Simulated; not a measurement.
# As2Mn2O8WCl4, PBE: a self-consistent calculation at fixed positions

Program: an electronic-structure code (development build), plane waves with its own PAW datasets. The cell is a stack of two films. It was generated, and needn't be a real material.

## Input

Lengths are in Å, energies in eV and positions fractional. Keys for the starting density, mixing and convergence are left out.

```yaml
crystal:
  lattice:
    - [4.396467, -0.01342, -0.008872]
    - [-1.721871, -6.290574, -0.014368]
    - [-0.022292, 0.031422, 10.950985]
  atoms:
    - { symbol: As, position: [0.175084, 0.578059, 0.083442] }
    - { symbol: As, position: [0.988425, 0.058432, 0.05447] }
    - { symbol: Mn, position: [0.560496, 0.825401, 0.356892] }
    - { symbol: Mn, position: [0.611919, 0.305784, 0.26326] }
    - { symbol: O, position: [0.857733, 0.391642, 0.0673] }
    - { symbol: O, position: [0.301883, 0.201261, 0.084451] }
    - { symbol: O, position: [0.100131, 0.798188, 0.073709] }
    - { symbol: O, position: [0.376413, 0.572212, 0.215393] }
    - { symbol: O, position: [0.816225, 0.033987, 0.220963] }
    - { symbol: O, position: [0.821695, 0.529681, 0.364372] }
    - { symbol: O, position: [0.386895, 0.078365, 0.364693] }
    - { symbol: W, position: [0.805474, 0.719269, 0.840713] }
    - { symbol: O, position: [0.362193, 0.721614, 0.839689] }
    - { symbol: Cl, position: [0.063738, 0.065947, 0.759653] }
    - { symbol: Cl, position: [0.796154, 0.500943, 0.685356] }
    - { symbol: Cl, position: [0.727732, 0.408303, 0.934917] }
    - { symbol: Cl, position: [0.488816, 0.882078, 0.542226] }
kpoints:
  mp_grid: { grid: [4, 3, 2], shift: [0.0, 0.5, 0.0] }
magnetization:
  spin_polarized: false
scf:
  occupations: { method: fermi_dirac }
  lower_state_search: "off"
hamiltonian:
  pseudopotentials: { kind: paw }
  xc: pbe
basis:
  ecutwfc: 420
```

## Result

- Free energy: -36735.7703 eV per cell, -2160.9277 eV per atom (its zero depends on the PAW datasets)
- Energy extrapolated to zero smearing: -36735.4643 eV per cell
- Valence electrons: 150
- k-points at the start of the run: 14
- Spin: not polarised

Electrons near each atom are the smooth valence density's integral over a sphere (radii in Å: As 1.40, Mn 1.40, O 0.95, W 1.40, Cl 1.28). The spheres may overlap, only waves up to 11 Å⁻¹ are summed, and the values aren't ionic charges.

| Atom | Electrons |
|---|---|
| As 1 | 17.02 |
| As 2 | 15.90 |
| Mn 3 | 14.34 |
| Mn 4 | 14.50 |
| O 5 | 6.12 |
| O 6 | 6.06 |
| O 7 | 6.00 |
| O 8 | 5.70 |
| O 9 | 5.54 |
| O 10 | 5.41 |
| O 11 | 5.46 |
| W 12 | 12.51 |
| O 13 | 5.54 |
| Cl 14 | 6.18 |
| Cl 15 | 6.27 |
| Cl 16 | 7.04 |
| Cl 17 | 6.21 |

Long-wave Fourier components of the smooth valence density, as its integral over the cell times exp(-iG·r), in electrons:

| h k l | d, Å | Re | Im |
|---|---|---|---|
| 0 0 1 | 10.951 | 33.5 | -32.9 |
| 0 1 0 | 6.296 | -3.04 | 12.4 |
| 0 0 2 | 5.475 | -9.19 | 1.80 |
| 0 1 -1 | 5.471 | 4.69 | -2.90 |
| 0 1 1 | 5.445 | -24.5 | -6.60 |
| 1 0 0 | 4.244 | -0.66 | 13.2 |
| 0 1 -2 | 4.143 | 21.4 | -0.68 |
| 0 1 2 | 4.120 | -11.0 | 6.13 |
| 1 -1 0 | 4.042 | -4.37 | -3.02 |
| 1 0 -1 | 3.964 | 34.1 | -25.7 |
| 1 0 1 | 3.950 | 29.8 | 5.12 |
| 1 -1 -1 | 3.794 | 1.20 | -12.5 |
| 1 -1 1 | 3.790 | 14.5 | 11.1 |
| 0 0 3 | 3.650 | 11.8 | -22.9 |

This state isn't known to be the ground state.
